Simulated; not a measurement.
# MnBiF6, revPBE: a self-consistent calculation at fixed positions

Program: an electronic-structure code (development build), plane waves with its own PAW datasets. The cell is a known structure type with other elements put in, then strained and with its atoms displaced. It was generated, and needn't be a real material.

## Input

Lengths are in Å, energies in eV and positions fractional. Keys for the starting density, mixing and convergence are left out.

```yaml
crystal:
  lattice:
    - [5.592985, 0.012591, -0.002175]
    - [-2.785588, 4.797339, -0.004644]
    - [-0.009208, -3.208318, 4.935138]
  atoms:
    - { symbol: Mn, position: [0.506693, 0.014944, 0.515566] }
    - { symbol: Bi, position: [0.944453, 0.957505, 0.976186] }
    - { symbol: F, position: [0.334709, 0.462236, 0.21781] }
    - { symbol: F, position: [0.769694, 0.113785, 0.235988] }
    - { symbol: F, position: [0.147645, 0.919033, 0.24773] }
    - { symbol: F, position: [0.650736, 0.530948, 0.759804] }
    - { symbol: F, position: [0.231139, 0.879731, 0.747318] }
    - { symbol: F, position: [0.857937, 0.090193, 0.732853] }
kpoints:
  mp_grid: { grid: [4, 5, 4], shift: [0.5, 0.0, 0.5] }
magnetization:
  spin_polarized: true
  magnetic_field: 58.8
scf:
  occupations: { method: fermi_dirac }
hamiltonian:
  pseudopotentials: { kind: paw }
  xc: revpbe
basis:
  ecutwfc: 420
```

## Result

- Free energy: -21167.6530 eV per cell, -2645.9566 eV per atom (its zero depends on the PAW datasets)
- Energy extrapolated to zero smearing: -21167.6252 eV per cell
- Valence electrons: 72
- k-points at the start of the run: 40
- Spin: collinear
- Total spin moment of the cell: about 4.3 μB

Electrons near each atom are the smooth valence density's integral over a sphere (radii in Å: Mn 1.40, Bi 1.40, F 0.96). The spheres may overlap, only waves up to 11 Å⁻¹ are summed, and the values aren't ionic charges. The spin moments are the program's own, from other spheres that don't overlap.

| Atom | Electrons | Spin moment, μB |
|---|---|---|
| Mn 1 | 13.77 | 4.07 |
| Bi 2 | 13.60 | -0.04 |
| F 3 | 6.68 | -0.04 |
| F 4 | 6.78 | -0.03 |
| F 5 | 6.71 | -0.03 |
| F 6 | 6.89 | -0.03 |
| F 7 | 6.70 | -0.02 |
| F 8 | 6.75 | -0.01 |

Long-wave Fourier components of the smooth valence density, as its integral over the cell times exp(-iG·r), in electrons:

| h k l | d, Å | Re | Im |
|---|---|---|---|
| 0 0 1 | 4.931 | 0.09 | 2.86 |
| 1 0 0 | 4.600 | 0.29 | 3.49 |
| 1 -1 0 | 4.586 | 1.75 | 0.65 |
| 0 1 -1 | 4.572 | 1.33 | 1.36 |
| 1 0 -1 | 4.055 | 27.9 | 2.25 |
| 1 -1 1 | 4.042 | 28.5 | 1.96 |
| 0 1 0 | 4.024 | 28.9 | 1.12 |
| 1 0 1 | 2.937 | 8.93 | 1.24 |
| 1 -1 -1 | 2.934 | 12.7 | 1.48 |
| 0 1 -2 | 2.934 | 12.3 | 1.45 |
| 2 -1 0 | 2.796 | 1.81 | 3.55 |
| 1 1 -1 | 2.784 | 3.81 | 2.76 |
| 1 -2 1 | 2.774 | 2.94 | -1.22 |
| 1 0 -2 | 2.527 | -3.92 | -0.71 |

This state isn't known to be the ground state.
